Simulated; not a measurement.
# Co3Ge2, PBE with spin-orbit coupling: a self-consistent calculation at fixed positions

Program: an electronic-structure code (development build), plane waves with its own PAW datasets. The cell is a known structure type with other elements put in, at an estimated volume. It was generated, and needn't be a real material.

## Input

Lengths are in Å, energies in eV and positions fractional. Keys for the starting density, mixing and convergence are left out.

```yaml
crystal:
  lattice:
    - [1.96571156, 3.40470854, 0.0]
    - [-1.96571156, 3.40470854, 0.0]
    - [0.0, 0.0, 6.2147937]
  atoms:
    - { symbol: Co, position: [0.0, 0.0, 0.0], spin: 3, spin_axis: [-0.88443, 0.24975, -0.39422] }
    - { symbol: Ge, position: [0.3333, 0.3334, 0.235] }
    - { symbol: Ge, position: [0.6667, 0.6666, 0.765] }
    - { symbol: Co, position: [0.3333, 0.3334, 0.63], spin: 3, spin_axis: [-0.88443, 0.24975, -0.39422] }
    - { symbol: Co, position: [0.6667, 0.6666, 0.37], spin: 3, spin_axis: [-0.88443, 0.24975, -0.39422] }
kpoints:
  mp_grid: { grid: [5, 5, 3], shift: [0.0, 0.0, 0.0] }
magnetization:
  noncollinear: true
  spin_orbit: true
scf:
  occupations: { method: fermi_dirac }
hamiltonian:
  pseudopotentials: { kind: paw_fr }
  xc: pbe
basis:
  ecutwfc: 420
```

## Result

- Free energy: -23967.7903 eV per cell, -4793.5581 eV per atom (its zero depends on the PAW datasets)
- Energy extrapolated to zero smearing: -23967.6741 eV per cell
- Valence electrons: 79
- k-points at the start of the run: 38
- Spin: spinor wavefunctions
- Total spin moment of the cell: about (0.0, 0.0, -2.6) μB

Electrons near each atom are the smooth valence density's integral over a sphere (radii in Å: Co 1.39, Ge 1.40). The spheres may overlap, only waves up to 11 Å⁻¹ are summed, and the values aren't ionic charges. The spin moments are the program's own, under a smooth weight round each atom that overlaps its neighbours', so an atom can show some of a neighbour's spin and they needn't add up to the total.

| Atom | Electrons | Spin moment (x, y, z), μB |
|---|---|---|
| Co 1 | 16.21 | -0.02, 0.01, -1.25 |
| Ge 2 | 13.05 | 0.00, 0.00, 0.05 |
| Ge 3 | 13.05 | 0.00, 0.00, 0.05 |
| Co 4 | 16.55 | -0.01, 0.00, -0.74 |
| Co 5 | 16.55 | -0.01, 0.00, -0.74 |

Long-wave Fourier components of the smooth valence density, as its integral over the cell times exp(-iG·r), in electrons:

| h k l | d, Å | Re | Im |
|---|---|---|---|
| 0 0 1 | 6.215 | -3.48 | 0.00 |
| 0 1 0 | 3.405 | -10.3 | 0.00 |
| 1 0 0 | 3.405 | -10.3 | 0.00 |
| 1 1 0 | 3.405 | -10.3 | 0.00 |
| 0 0 2 | 3.107 | -8.13 | 0.00 |
| 0 1 1 | 2.986 | 19.5 | 0.00 |
| 0 1 -1 | 2.986 | 20.9 | 0.00 |
| 1 0 1 | 2.986 | 19.5 | 0.00 |
| 1 0 -1 | 2.986 | 20.9 | 0.00 |
| 1 1 1 | 2.986 | 20.9 | 0.00 |
| 1 1 -1 | 2.986 | 19.5 | 0.00 |
| 0 1 2 | 2.295 | -1.69 | 0.00 |
| 0 1 -2 | 2.295 | 40.2 | 0.00 |
| 1 0 2 | 2.295 | -1.71 | 0.00 |

This state isn't known to be the ground state.
